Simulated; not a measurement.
# DyRu3B2, PBE: a self-consistent calculation at fixed positions

Program: an electronic-structure code (development build), plane waves with its own PAW datasets. The cell is strained, with displaced atoms. It was generated, and needn't be a real material.

## Input

Lengths are in Å, energies in eV and positions fractional. Keys for the starting density, mixing and convergence are left out.

```yaml
crystal:
  lattice:
    - [5.409389, 0.033764, 0.006694]
    - [-2.675454, 4.715768, -0.007764]
    - [0.003675, -0.0028, 3.012007]
  atoms:
    - { symbol: Dy, position: [0.026051, 0.988834, 0.959503] }
    - { symbol: Ru, position: [0.554782, 0.024957, 0.532513] }
    - { symbol: Ru, position: [0.51484, 0.52304, 0.495771] }
    - { symbol: Ru, position: [0.023283, 0.495743, 0.553435] }
    - { symbol: B, position: [0.312572, 0.756414, 0.054442] }
    - { symbol: B, position: [0.683065, 0.354047, 0.02738] }
kpoints:
  mp_grid: { grid: [4, 4, 6], shift: [0.0, 0.0, 0.0] }
magnetization:
  spin_polarized: false
scf:
  occupations: { method: fermi_dirac }
  lower_state_search: "off"
hamiltonian:
  pseudopotentials: { kind: paw }
  xc: pbe
basis:
  ecutwfc: 420
```

## Result

- Free energy: -28551.4164 eV per cell, -4758.5694 eV per atom (its zero depends on the PAW datasets)
- Energy extrapolated to zero smearing: -28551.0340 eV per cell
- Valence electrons: 74
- k-points at the start of the run: 52
- Spin: not polarised

Electrons near each atom are the smooth valence density's integral over a sphere (radii in Å: Dy 1.40, Ru 1.40, B 1.15). The spheres may overlap, only waves up to 11 Å⁻¹ are summed, and the values aren't ionic charges.

| Atom | Electrons |
|---|---|
| Dy 1 | 18.11 |
| Ru 2 | 15.75 |
| Ru 3 | 15.38 |
| Ru 4 | 15.63 |
| B 5 | 3.29 |
| B 6 | 3.21 |

Long-wave Fourier components of the smooth valence density, as its integral over the cell times exp(-iG·r), in electrons:

| h k l | d, Å | Re | Im |
|---|---|---|---|
| 0 1 0 | 4.732 | 1.97 | 1.10 |
| 1 0 0 | 4.722 | 2.00 | 1.01 |
| 1 -1 0 | 4.671 | 0.17 | 0.34 |
| 0 0 1 | 3.012 | -13.3 | 7.41 |
| 1 1 0 | 2.740 | 5.93 | 1.37 |
| 1 -2 0 | 2.711 | 3.78 | -5.33 |
| 2 -1 0 | 2.704 | 3.11 | -4.97 |
| 0 1 -1 | 2.543 | 17.6 | -0.87 |
| 1 0 1 | 2.541 | 17.9 | 0.26 |
| 0 1 1 | 2.539 | 18.3 | 3.24 |
| 1 0 -1 | 2.538 | 17.6 | -8.34 |
| 1 -1 1 | 2.535 | 16.2 | -7.58 |
| 1 -1 -1 | 2.528 | 16.4 | -4.89 |
| 0 2 0 | 2.366 | 30.6 | -1.64 |

This state isn't known to be the ground state.
